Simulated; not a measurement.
# Ga6PdCs2, PBEsol: a self-consistent calculation at fixed positions

Program: an electronic-structure code (development build), plane waves with its own PAW datasets. The cell is a known structure type with other elements put in, at an estimated volume. It was generated, and needn't be a real material.

## Input

Lengths are in Å, energies in eV and positions fractional. Keys for the starting density, mixing and convergence are left out.

```yaml
crystal:
  lattice:
    - [0.0, 4.909732, 4.909732]
    - [4.909732, 0.0, 4.909732]
    - [4.909732, 4.909732, 0.0]
  atoms:
    - { symbol: Ga, position: [0.79, 0.21, 0.21] }
    - { symbol: Ga, position: [0.21, 0.79, 0.21] }
    - { symbol: Ga, position: [0.21, 0.79, 0.79] }
    - { symbol: Ga, position: [0.79, 0.21, 0.79] }
    - { symbol: Ga, position: [0.21, 0.21, 0.79] }
    - { symbol: Ga, position: [0.79, 0.79, 0.21] }
    - { symbol: Pd, position: [0.0, 0.0, 0.0] }
    - { symbol: Cs, position: [0.25, 0.25, 0.25] }
    - { symbol: Cs, position: [0.75, 0.75, 0.75] }
kpoints:
  mp_grid: { grid: [3, 3, 3], shift: [0.0, 0.0, 0.0] }
magnetization:
  spin_polarized: false
scf:
  occupations: { method: fermi_dirac, width: 0.0192 }
  lower_state_search: "off"
hamiltonian:
  pseudopotentials: { kind: paw }
  xc: pbesol
basis:
  ecutwfc: 420
```

## Result

- Free energy: -40526.4509 eV per cell, -4502.9390 eV per atom (its zero depends on the PAW datasets)
- Energy extrapolated to zero smearing: -40526.4452 eV per cell
- Valence electrons: 114
- k-points at the start of the run: 4
- Spin: not polarised

Electrons near each atom are the smooth valence density's integral over a sphere (radii in Å: Ga 1.40, Pd 1.40, Cs 1.40). The spheres may overlap, only waves up to 11 Å⁻¹ are summed, and the values aren't ionic charges.

| Atom | Electrons |
|---|---|
| Ga 1 | 12.33 |
| Ga 2 | 12.33 |
| Ga 3 | 12.33 |
| Ga 4 | 12.33 |
| Ga 5 | 12.33 |
| Ga 6 | 12.33 |
| Pd 7 | 19.35 |
| Cs 8 | 6.71 |
| Cs 9 | 6.71 |

Long-wave Fourier components of the smooth valence density, as its integral over the cell times exp(-iG·r), in electrons:

| h k l | d, Å | Re | Im |
|---|---|---|---|
| 0 0 1 | 5.669 | 32.7 | 0.00 |
| 0 1 0 | 5.669 | 32.7 | 0.00 |
| 1 0 0 | 5.669 | 32.7 | 0.00 |
| 1 1 1 | 5.669 | 32.7 | 0.00 |
| 0 1 1 | 4.910 | 28.7 | 0.00 |
| 1 0 1 | 4.910 | 28.7 | 0.00 |
| 1 1 0 | 4.910 | 28.7 | 0.00 |
| 0 1 -1 | 3.472 | 6.05 | 0.00 |
| 1 0 -1 | 3.472 | 6.05 | 0.00 |
| 1 1 2 | 3.472 | 6.05 | 0.00 |
| 1 -1 0 | 3.472 | 6.05 | 0.00 |
| 1 2 1 | 3.472 | 6.05 | 0.00 |
| 2 1 1 | 3.472 | 6.05 | 0.00 |
| 0 1 2 | 2.961 | 8.23 | 0.00 |

This state isn't known to be the ground state.
